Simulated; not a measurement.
# Ge2Ru2Tb, BLYP +U: a self-consistent calculation at fixed positions

Program: an electronic-structure code (development build), plane waves with its own PAW datasets. The cell is strained, with displaced atoms. It was generated, and needn't be a real material.

## Input

Lengths are in Å, energies in eV and positions fractional. Keys for the starting density, mixing and convergence are left out.

```yaml
crystal:
  lattice:
    - [0.026136, 4.301993, 0.013531]
    - [4.010736, 0.026136, 0.129202]
    - [1.867767, 2.148285, -5.006051]
  atoms:
    - { symbol: Ge, position: [0.438263, 0.387909, 0.20013] }
    - { symbol: Ge, position: [0.632557, 0.589096, 0.775314] }
    - { symbol: Ru, position: [0.767601, 0.307427, 0.509721] }
    - { symbol: Ru, position: [0.242304, 0.720159, 0.50947] }
    - { symbol: Tb, position: [0.013885, 0.000365, 0.002053] }
kpoints:
  mp_grid: { grid: [5, 5, 4], shift: [0.0, 0.0, 0.0] }
magnetization:
  spin_polarized: false
scf:
  occupations: { method: fermi_dirac }
hamiltonian:
  pseudopotentials: { kind: paw }
  xc: blyp
  hubbard:
    projectors: all-electron-ortho-atomic
    sites: [{ species: Tb, l: f, u_eff: 4.27 }]
basis:
  ecutwfc: 420
```

## Result

- Free energy: -30354.7261 eV per cell, -6070.9452 eV per atom (its zero depends on the PAW datasets)
- Energy extrapolated to zero smearing: -30354.6317 eV per cell
- Valence electrons: 79
- k-points at the start of the run: 51
- Spin: not polarised

Electrons near each atom are the smooth valence density's integral over a sphere (radii in Å: Ge 1.40, Ru 1.40, Tb 1.40). The spheres may overlap, only waves up to 11 Å⁻¹ are summed, and the values aren't ionic charges.

| Atom | Electrons |
|---|---|
| Ge 1 | 13.50 |
| Ge 2 | 14.03 |
| Ru 3 | 15.49 |
| Ru 4 | 15.28 |
| Tb 5 | 16.83 |

Eigenvalues of the Hubbard occupation matrices (for one spin):

- Tb 5 4f: 0.02 0.03 0.11 1.00 1.00 1.00 1.00

Long-wave Fourier components of the smooth valence density, as its integral over the cell times exp(-iG·r), in electrons:

| h k l | d, Å | Re | Im |
|---|---|---|---|
| 0 0 1 | 5.070 | -5.51 | 1.85 |
| 1 0 0 | 3.968 | -2.09 | 2.76 |
| 1 0 1 | 3.952 | -4.60 | 1.20 |
| 0 1 0 | 3.806 | -10.3 | -0.77 |
| 0 1 1 | 3.649 | 3.16 | -3.54 |
| 1 1 1 | 2.949 | 12.8 | 0.64 |
| 1 -1 0 | 2.913 | 11.0 | -7.59 |
| 0 1 -1 | 2.665 | 22.1 | -0.04 |
| 1 0 -1 | 2.665 | 15.4 | -2.78 |
| 1 0 2 | 2.650 | 20.2 | -1.94 |
| 1 1 0 | 2.606 | 31.5 | -3.63 |
| 1 -1 1 | 2.572 | 30.0 | -1.85 |
| 0 0 2 | 2.535 | 10.5 | -4.65 |
| 0 1 2 | 2.508 | 13.1 | 2.39 |

This state isn't known to be the ground state.
